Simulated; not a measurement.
# Fe4In8S16Ge, PBEsol: a self-consistent calculation at fixed positions

Program: an electronic-structure code (development build), plane waves with its own PAW datasets. The cell is a crystal's, with a point defect. It was generated, and needn't be a real material. It carries a charge of -1 e.

## Input

Lengths are in Å, energies in eV and positions fractional. Keys for the starting density, mixing and convergence are left out.

```yaml
crystal:
  lattice:
    - [-5.262714, 0.017111, 5.280603]
    - [5.257505, -0.059658, 5.275394]
    - [-0.076769, 10.464739, -0.042547]
  atoms:
    - { symbol: Fe, position: [0.012589, 0.022225, 0.01718] }
    - { symbol: Fe, position: [0.481847, 0.498913, 0.4868] }
    - { symbol: Fe, position: [0.014607, 0.491329, 0.249] }
    - { symbol: Fe, position: [0.514235, 0.954044, 0.762816] }
    - { symbol: In, position: [0.017965, 0.268226, 0.620569] }
    - { symbol: In, position: [0.510535, 0.77567, 0.129688] }
    - { symbol: In, position: [0.253777, 0.496785, 0.872467] }
    - { symbol: In, position: [0.755493, 0.016472, 0.388004] }
    - { symbol: In, position: [0.272455, 0.001634, 0.359651] }
    - { symbol: In, position: [0.751116, 0.482737, 0.888065] }
    - { symbol: In, position: [0.991075, 0.759137, 0.618385] }
    - { symbol: In, position: [0.510869, 0.24318, 0.132112] }
    - { symbol: S, position: [0.984705, 0.764707, 0.384991] }
    - { symbol: S, position: [0.494797, 0.280077, 0.884942] }
    - { symbol: S, position: [0.280691, 0.015703, 0.142085] }
    - { symbol: S, position: [0.753993, 0.471022, 0.640235] }
    - { symbol: S, position: [0.286047, 0.514768, 0.103695] }
    - { symbol: S, position: [0.770857, 0.021766, 0.605431] }
    - { symbol: S, position: [0.99, 0.26861, 0.866677] }
    - { symbol: S, position: [0.490803, 0.748833, 0.352387] }
    - { symbol: S, position: [0.238115, 0.031836, 0.624812] }
    - { symbol: S, position: [0.734178, 0.504393, 0.109599] }
    - { symbol: S, position: [0.994893, 0.725039, 0.866438] }
    - { symbol: S, position: [0.495536, 0.230971, 0.40046] }
    - { symbol: S, position: [0.968208, 0.235201, 0.393125] }
    - { symbol: S, position: [0.504957, 0.713192, 0.886079] }
    - { symbol: S, position: [0.24446, 0.5134, 0.635808] }
    - { symbol: S, position: [0.723133, 0.98278, 0.138037] }
    - { symbol: Ge, position: [0.195477, 0.009395, 0.804034] }
kpoints:
  mp_grid: { grid: [3, 3, 2], shift: [0.5, 0.5, 0.5] }
magnetization:
  spin_polarized: false
scf:
  occupations: { method: gaussian, width: 0.2929 }
  lower_state_search: "off"
hamiltonian:
  pseudopotentials: { kind: paw }
  xc: pbesol
total_charge: -1
basis:
  ecutwfc: 420
```

## Result

- Free energy: -80400.3474 eV per cell, -2772.4258 eV per atom (its zero depends on the PAW datasets)
- Energy extrapolated to zero smearing: -80399.5817 eV per cell
- Valence electrons: 279
- k-points at the start of the run: 9
- Spin: not polarised

Electrons near each atom are the smooth valence density's integral over a sphere (radii in Å: Fe 1.40, In 1.40, S 1.32, Ge 1.40). The spheres may overlap, only waves up to 11 Å⁻¹ are summed, and the values aren't ionic charges.

| Atom | Electrons |
|---|---|
| Fe 1 | 15.35 |
| Fe 2 | 15.57 |
| Fe 3 | 15.18 |
| Fe 4 | 15.46 |
| In 5 | 11.80 |
| In 6 | 11.92 |
| In 7 | 11.77 |
| In 8 | 11.87 |
| In 9 | 11.71 |
| In 10 | 11.85 |
| In 11 | 11.55 |
| In 12 | 11.59 |
| S 13 | 5.36 |
| S 14 | 5.44 |
| S 15 | 5.61 |
| S 16 | 5.32 |
| S 17 | 5.40 |
| S 18 | 5.49 |
| S 19 | 5.50 |
| S 20 | 5.47 |
| S 21 | 5.82 |
| S 22 | 5.44 |
| S 23 | 5.34 |
| S 24 | 5.50 |
| S 25 | 5.51 |
| S 26 | 5.51 |
| S 27 | 5.43 |
| S 28 | 5.54 |
| Ge 29 | 13.51 |

Long-wave Fourier components of the smooth valence density, as the integral over the cell of the density times exp(-iG·r), in electrons:

| h k l | d, Å | Re | Im |
|---|---|---|---|
| 0 0 1 | 10.464 | 5.00 | 8.86 |
| 1 0 0 | 7.455 | 0.53 | -12.3 |
| 0 1 0 | 7.447 | 11.6 | -3.99 |
| 0 1 -1 | 6.114 | -0.14 | -0.24 |
| 1 0 1 | 6.085 | 3.83 | 7.69 |
| 1 0 -1 | 6.058 | -15.9 | -14.5 |
| 0 1 1 | 6.022 | -2.60 | 2.51 |
| 1 1 0 | 5.278 | 1.99 | -14.7 |
| 1 -1 0 | 5.260 | 2.63 | -0.98 |
| 0 0 2 | 5.232 | -6.69 | 8.64 |
| 1 1 -1 | 4.728 | -12.3 | -15.1 |
| 1 -1 1 | 4.727 | 6.55 | 0.56 |
| 1 1 1 | 4.697 | 10.5 | -8.86 |
| 1 -1 -1 | 4.672 | -5.69 | -11.2 |

This state isn't known to be the ground state. Spin polarisation was switched off, and a magnetic state may lie much lower.
